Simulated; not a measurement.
# Dy2Si4Co2, PBE: a self-consistent calculation at fixed positions

Program: an electronic-structure code (development build), plane waves with its own PAW datasets. The cell is a known structure type with other elements put in, at an estimated volume. It was generated, and needn't be a real material.

## Input

Lengths are in Å, energies in eV and positions fractional. Keys for the starting density, mixing and convergence are left out.

```yaml
crystal:
  lattice:
    - [3.93334332, 0.0, 0.0]
    - [1.96667166, -8.02874234, 0.0]
    - [0.0, 0.0, -3.89533111]
  atoms:
    - { symbol: Dy, position: [0.108, 0.784, 0.75], spin: 5.0 }
    - { symbol: Dy, position: [0.892, 0.216, 0.25], spin: 5.0 }
    - { symbol: Si, position: [0.2534, 0.4932, 0.25] }
    - { symbol: Si, position: [0.7466, 0.5068, 0.75] }
    - { symbol: Si, position: [0.4581, 0.0838, 0.75] }
    - { symbol: Si, position: [0.5419, 0.9162, 0.25] }
    - { symbol: Co, position: [0.6801, 0.6398, 0.25], spin: 3.0 }
    - { symbol: Co, position: [0.3199, 0.3602, 0.75], spin: 3.0 }
kpoints:
  mp_grid: { grid: [5, 3, 5], shift: [0.5, 0.0, 0.5] }
magnetization:
  spin_polarized: true
scf:
  occupations: { method: cold, width: 0.0516 }
hamiltonian:
  pseudopotentials: { kind: paw }
  xc: pbe
basis:
  ecutwfc: 420
```

## Result

- Free energy: -34011.8829 eV per cell, -4251.4854 eV per atom (its zero depends on the PAW datasets)
- Energy extrapolated to zero smearing: -34011.8841 eV per cell
- Valence electrons: 90
- k-points at the start of the run: 38 (the crystal's symmetry wasn't imposed)
- Spin: collinear
- Total spin moment of the cell: about 9.6 μB

Electrons near each atom are the smooth valence density's integral over a sphere (radii in Å: Dy 1.40, Si 1.40, Co 1.39). The spheres may overlap, only waves up to 11 Å⁻¹ are summed, and the values aren't ionic charges. The spin moments are the program's own, from other spheres that don't overlap.

| Atom | Electrons | Spin moment, μB |
|---|---|---|
| Dy 1 | 17.91 | 4.75 |
| Dy 2 | 17.91 | 4.75 |
| Si 3 | 3.96 | -0.01 |
| Si 4 | 3.96 | -0.01 |
| Si 5 | 3.70 | -0.02 |
| Si 6 | 3.70 | -0.02 |
| Co 7 | 17.48 | 0.08 |
| Co 8 | 17.48 | 0.08 |

Long-wave Fourier components of the smooth valence density, as its integral over the cell times exp(-iG·r), in electrons:

| h k l | d, Å | Re | Im |
|---|---|---|---|
| 0 1 0 | 8.029 | -13.8 | 0.00 |
| 0 2 0 | 4.014 | -26.8 | 0.00 |
| 1 0 0 | 3.820 | 7.16 | 0.00 |
| 1 1 0 | 3.820 | 7.16 | 0.00 |
| 0 1 1 | 3.505 | -4.75 | 0.00 |
| 0 1 -1 | 3.505 | 4.75 | 0.00 |
| 1 2 0 | 3.170 | 11.9 | 0.00 |
| 1 -1 0 | 3.170 | 11.9 | 0.00 |
| 0 2 1 | 2.796 | -32.1 | 0.00 |
| 0 2 -1 | 2.796 | 32.1 | 0.00 |
| 1 0 1 | 2.728 | 35.2 | 0.00 |
| 1 0 -1 | 2.728 | -35.2 | 0.00 |
| 1 1 1 | 2.728 | -35.2 | 0.00 |
| 1 1 -1 | 2.728 | 35.2 | 0.00 |

This state isn't known to be the ground state. An open f shell has many self-consistent states, and a run often ends in a higher one.
